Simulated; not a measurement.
# La2GeMgO6, a composed functional: a self-consistent calculation at fixed positions

Program: an electronic-structure code (development build), plane waves with its own PAW datasets. The cell is strained, with displaced atoms. It was generated, and needn't be a real material.

## Input

Lengths are in Å, energies in eV and positions fractional. Keys for the starting density, mixing and convergence are left out.

```yaml
crystal:
  lattice:
    - [2.743941, 1.571262, 4.392046]
    - [-2.72329, 1.560218, 4.383191]
    - [0.000761, -3.148332, 4.393654]
  atoms:
    - { symbol: La, position: [0.75936, 0.748136, 0.748999] }
    - { symbol: Ge, position: [0.502888, 0.503986, 0.50065] }
    - { symbol: Mg, position: [0.001807, 0.004388, 0.996779] }
    - { symbol: O, position: [0.694377, 0.253298, 0.784766] }
    - { symbol: O, position: [0.790844, 0.686354, 0.250718] }
    - { symbol: O, position: [0.253694, 0.791123, 0.684674] }
    - { symbol: O, position: [0.211352, 0.325489, 0.729009] }
    - { symbol: O, position: [0.734286, 0.20496, 0.326344] }
    - { symbol: O, position: [0.317276, 0.732441, 0.210085] }
    - { symbol: La, position: [0.240172, 0.245856, 0.253605] }
kpoints:
  mp_grid: { grid: [2, 2, 2], shift: [0, 0, 0] }
magnetization:
  spin_polarized: false
scf:
  occupations: { method: fermi_dirac }
hamiltonian:
  pseudopotentials: { kind: paw }
  xc:
    exchange: hjs_pbesol
    correlation: pbesol
    exx: { coeff: 0.186, omega: 0.292 }
basis:
  ecutwfc: 420
```

## Result

The hybrid ran on the mesh above. Its free energy and density were then corrected to a 4×4×4 mesh, by adding the change that a PBEsol run showed between the two meshes.

- Free energy: -21929.0864 eV per cell, -2192.9086 eV per atom (its zero depends on the PAW datasets)
- Valence electrons: 82
- k-points at the start of the run: 8
- Spin: not polarised

Electrons near each atom are the smooth valence density's integral over a sphere (radii in Å: La 1.40, Ge 1.40, Mg 1.40, O 0.95). The spheres may overlap, only waves up to 11 Å⁻¹ are summed, and the values aren't ionic charges.

| Atom | Electrons |
|---|---|
| La 1 | 8.17 |
| Ge 2 | 15.33 |
| Mg 3 | 9.97 |
| O 4 | 5.80 |
| O 5 | 5.81 |
| O 6 | 5.81 |
| O 7 | 5.81 |
| O 8 | 5.80 |
| O 9 | 5.79 |
| La 10 | 8.15 |

Long-wave Fourier components of the smooth valence density, as its integral over the cell times exp(-iG·r), in electrons:

| h k l | d, Å | Re | Im |
|---|---|---|---|
| 1 0 0 | 4.460 | -4.31 | 0.23 |
| 0 0 1 | 4.442 | -6.11 | 0.37 |
| 0 1 0 | 4.439 | -5.33 | 0.24 |
| 1 1 1 | 4.390 | -7.13 | 0.27 |
| 1 0 1 | 3.844 | 16.3 | 0.71 |
| 0 1 1 | 3.843 | 16.5 | 0.60 |
| 1 1 0 | 3.828 | 16.6 | 0.02 |
| 1 -1 0 | 2.734 | 13.1 | 0.67 |
| 1 0 -1 | 2.729 | 13.6 | -0.59 |
| 0 1 -1 | 2.720 | 13.1 | 0.48 |
| 2 1 1 | 2.705 | 14.8 | -0.27 |
| 1 1 2 | 2.702 | 15.2 | 0.08 |
| 1 2 1 | 2.695 | 15.2 | -0.28 |
| 1 -1 -1 | 2.331 | -0.84 | 0.30 |

This state isn't known to be the ground state.
